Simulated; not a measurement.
# HF2K, Hartree-Fock: a self-consistent calculation at fixed positions

Program: an electronic-structure code (development build), plane waves with its own PAW datasets. The cell is a known structure type with other elements put in, then strained and with its atoms displaced. It was generated, and needn't be a real material.

## Input

Lengths are in Å, energies in eV and positions fractional. Keys for the starting density, mixing and convergence are left out.

```yaml
crystal:
  lattice:
    - [1.843301, 3.007099, -0.093515]
    - [-2.00026, 3.097719, 0.042772]
    - [-0.127488, -2.073588, 5.012572]
  atoms:
    - { symbol: H, position: [0.461457, 0.496945, 0.473479] }
    - { symbol: F, position: [0.403327, 0.437059, 0.265815] }
    - { symbol: F, position: [0.549001, 0.604458, 0.72122] }
    - { symbol: K, position: [0.011928, 0.994542, 0.008509] }
kpoints:
  mp_grid: { grid: [4, 3, 2], shift: [0, 0, 0] }
magnetization:
  spin_polarized: false
scf:
  occupations: { method: fermi_dirac }
hamiltonian:
  pseudopotentials: { kind: paw }
  xc: hf
basis:
  ecutwfc: 420
```

## Result

The hybrid ran on the mesh above. Its free energy and density were then corrected to a 6×6×4 mesh, by adding the change that a PBE run showed between the two meshes.

- Free energy: -3139.7228 eV per cell, -784.9307 eV per atom (its zero depends on the PAW datasets)
- Valence electrons: 24
- k-points at the start of the run: 14
- Spin: not polarised

Electrons near each atom are the smooth valence density's integral over a sphere (radii in Å: H 0.66, F 0.96, K 1.40). The spheres may overlap, only waves up to 11 Å⁻¹ are summed, and the values aren't ionic charges.

| Atom | Electrons |
|---|---|
| H 1 | 0.94 |
| F 2 | 6.93 |
| F 3 | 6.87 |
| K 4 | 7.91 |

Long-wave Fourier components of the smooth valence density, as its integral over the cell times exp(-iG·r), in electrons:

| h k l | d, Å | Re | Im |
|---|---|---|---|
| 0 0 1 | 4.986 | 4.48 | -0.47 |
| 0 1 0 | 3.278 | -5.04 | 1.52 |
| 1 0 0 | 3.062 | -5.31 | -1.99 |
| 1 1 -1 | 2.999 | -5.44 | 0.23 |
| 1 0 -1 | 2.998 | 11.8 | 0.65 |
| 0 1 -1 | 2.978 | 12.3 | -0.77 |
| 1 1 0 | 2.805 | 11.1 | -0.02 |
| 0 1 1 | 2.550 | 0.82 | 0.30 |
| 0 0 2 | 2.493 | -5.17 | -1.14 |
| 1 1 -2 | 2.385 | 1.35 | 0.41 |
| 1 0 1 | 2.341 | 1.19 | -0.93 |
| 1 0 -2 | 2.256 | 10.1 | 0.64 |
| 0 1 -2 | 2.167 | 9.10 | -0.68 |
| 1 1 1 | 2.116 | 9.46 | -0.06 |

This state isn't known to be the ground state.
